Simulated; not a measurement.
# Ir3HfPb4Se4, LDA +U: a self-consistent calculation at fixed positions

Program: an electronic-structure code (development build), plane waves with its own PAW datasets. The cell is a stack of two films. It was generated, and needn't be a real material.

## Input

Lengths are in Å, energies in eV and positions fractional. Keys for the starting density, mixing and convergence are left out.

```yaml
crystal:
  lattice:
    - [4.10115, 0.021429, -0.013197]
    - [-0.021429, -4.098862, -0.060876]
    - [-0.057754, 0.266423, 18.182672]
  atoms:
    - { symbol: Ir, position: [0.071707, 0.491982, 0.042471], spin: 1.0 }
    - { symbol: Ir, position: [0.635169, 0.04407, 0.04727], spin: 1.0 }
    - { symbol: Ir, position: [0.122219, 0.025209, 0.144055], spin: 1.0 }
    - { symbol: Hf, position: [0.622559, 0.516041, 0.151838] }
    - { symbol: Pb, position: [0.737967, 0.81288, 0.311548] }
    - { symbol: Pb, position: [0.295474, 0.281497, 0.494629] }
    - { symbol: Pb, position: [0.750795, 0.77733, 0.689797] }
    - { symbol: Pb, position: [0.327385, 0.27963, 0.878268] }
    - { symbol: Se, position: [0.301527, 0.2929, 0.309657] }
    - { symbol: Se, position: [0.80055, 0.787785, 0.508576] }
    - { symbol: Se, position: [0.28489, 0.290337, 0.687555] }
    - { symbol: Se, position: [0.762203, 0.779035, 0.871284] }
kpoints:
  mp_grid: { grid: [5, 5, 1], shift: [0.0, 0.5, 0.5] }
magnetization:
  spin_polarized: true
scf:
  occupations: { method: fermi_dirac }
  lower_state_search: "off"
hamiltonian:
  pseudopotentials: { kind: paw }
  xc: lda
  hubbard:
    projectors: all-electron-ortho-atomic
    sites: [{ species: Ir, l: d, u_eff: 0.57 }]
basis:
  ecutwfc: 420
```

## Result

- Free energy: -118408.0143 eV per cell, -9867.3345 eV per atom (its zero depends on the PAW datasets)
- Energy extrapolated to zero smearing: -118407.8823 eV per cell
- Valence electrons: 197
- k-points at the start of the run: 13
- Spin: collinear, with every site's spin moment under 0.01 μB

Electrons near each atom are the smooth valence density's integral over a sphere (radii in Å: Ir 1.40, Hf 1.40, Pb 1.40, Se 1.40). The spheres may overlap, only waves up to 11 Å⁻¹ are summed, and the values aren't ionic charges.

| Atom | Electrons |
|---|---|
| Ir 1 | 15.84 |
| Ir 2 | 15.89 |
| Ir 3 | 15.93 |
| Hf 4 | 23.98 |
| Pb 5 | 12.04 |
| Pb 6 | 11.91 |
| Pb 7 | 11.94 |
| Pb 8 | 11.97 |
| Se 9 | 14.97 |
| Se 10 | 14.98 |
| Se 11 | 14.99 |
| Se 12 | 14.97 |

Long-wave Fourier components of the smooth valence density, as its integral over the cell times exp(-iG·r), in electrons:

| h k l | d, Å | Re | Im |
|---|---|---|---|
| 0 0 1 | 18.176 | 26.6 | -22.1 |
| 0 0 2 | 9.088 | 2.36 | -28.8 |
| 0 0 3 | 6.059 | -13.0 | -14.9 |
| 0 0 4 | 4.544 | -15.7 | -6.42 |
| 1 0 0 | 4.101 | -12.3 | 11.3 |
| 0 1 0 | 4.097 | -7.95 | -4.17 |
| 0 1 -1 | 4.023 | 0.14 | -8.19 |
| 1 0 -1 | 4.006 | -2.98 | 4.20 |
| 1 0 1 | 3.995 | 0.99 | 12.4 |
| 0 1 1 | 3.972 | -10.1 | 2.88 |
| 0 1 -2 | 3.777 | 8.32 | -4.79 |
| 1 0 -2 | 3.747 | 7.42 | 7.76 |
| 1 0 2 | 3.729 | 15.7 | 5.34 |
| 0 1 2 | 3.695 | 1.21 | 11.5 |

This state isn't known to be the ground state.
